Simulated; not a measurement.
# Sn2Al2Sr3, PBE: a self-consistent calculation at fixed positions

Program: an electronic-structure code (development build), plane waves with its own PAW datasets. The cell is a known structure type with other elements put in, then strained and with its atoms displaced. It was generated, and needn't be a real material.

## Input

Lengths are in Å, energies in eV and positions fractional. Keys for the starting density, mixing and convergence are left out.

```yaml
crystal:
  lattice:
    - [0.010425, 0.022187, 5.062162]
    - [4.267424, -0.003073, 0.008794]
    - [2.121331, 10.002037, -2.48302]
  atoms:
    - { symbol: Sn, position: [0.37634, 0.648468, 0.722251] }
    - { symbol: Sn, position: [0.642422, 0.346426, 0.283007] }
    - { symbol: Al, position: [0.430292, 0.073016, 0.868564] }
    - { symbol: Al, position: [0.575183, 0.946519, 0.127334] }
    - { symbol: Sr, position: [0.007739, 0.528529, 0.004898] }
    - { symbol: Sr, position: [0.17955, 0.827188, 0.366916] }
    - { symbol: Sr, position: [0.823342, 0.184155, 0.624077] }
kpoints:
  mp_grid: { grid: [4, 4, 2], shift: [0.5, 0.5, 0.5] }
magnetization:
  spin_polarized: false
scf:
  occupations: { method: gaussian, width: 0.0153 }
  lower_state_search: "off"
hamiltonian:
  pseudopotentials: { kind: paw }
  xc: pbe
basis:
  ecutwfc: 420
```

## Result

- Free energy: -23759.4419 eV per cell, -3394.2060 eV per atom (its zero depends on the PAW datasets)
- Energy extrapolated to zero smearing: -23759.4419 eV per cell
- Valence electrons: 64
- k-points at the start of the run: 16
- Spin: not polarised

Electrons near each atom are the smooth valence density's integral over a sphere (radii in Å: Sn 1.40, Al 1.40, Sr 1.40). The spheres may overlap, only waves up to 11 Å⁻¹ are summed, and the values aren't ionic charges.

| Atom | Electrons |
|---|---|
| Sn 1 | 12.43 |
| Sn 2 | 12.43 |
| Al 3 | 2.13 |
| Al 4 | 2.11 |
| Sr 5 | 8.00 |
| Sr 6 | 8.03 |
| Sr 7 | 8.02 |

Long-wave Fourier components of the smooth valence density, as its integral over the cell times exp(-iG·r), in electrons:

| h k l | d, Å | Re | Im |
|---|---|---|---|
| 0 0 1 | 10.014 | -4.84 | -0.51 |
| 0 0 2 | 5.007 | -14.8 | 0.21 |
| 1 0 0 | 4.918 | -4.79 | 0.54 |
| 1 0 -1 | 4.897 | -4.60 | 0.36 |
| 0 1 0 | 4.175 | -10.3 | 0.59 |
| 0 1 1 | 4.173 | -13.6 | 1.17 |
| 1 0 1 | 4.051 | 11.1 | -2.03 |
| 1 0 -2 | 4.017 | 12.2 | 0.38 |
| 0 1 -1 | 3.598 | 1.92 | 2.02 |
| 0 1 2 | 3.593 | 1.11 | 0.80 |
| 0 0 3 | 3.338 | 21.7 | -0.35 |
| 1 1 0 | 3.269 | 21.3 | 0.05 |
| 1 -1 -1 | 3.256 | 21.2 | -1.89 |
| 1 0 2 | 3.155 | 19.8 | -0.67 |

This state isn't known to be the ground state.
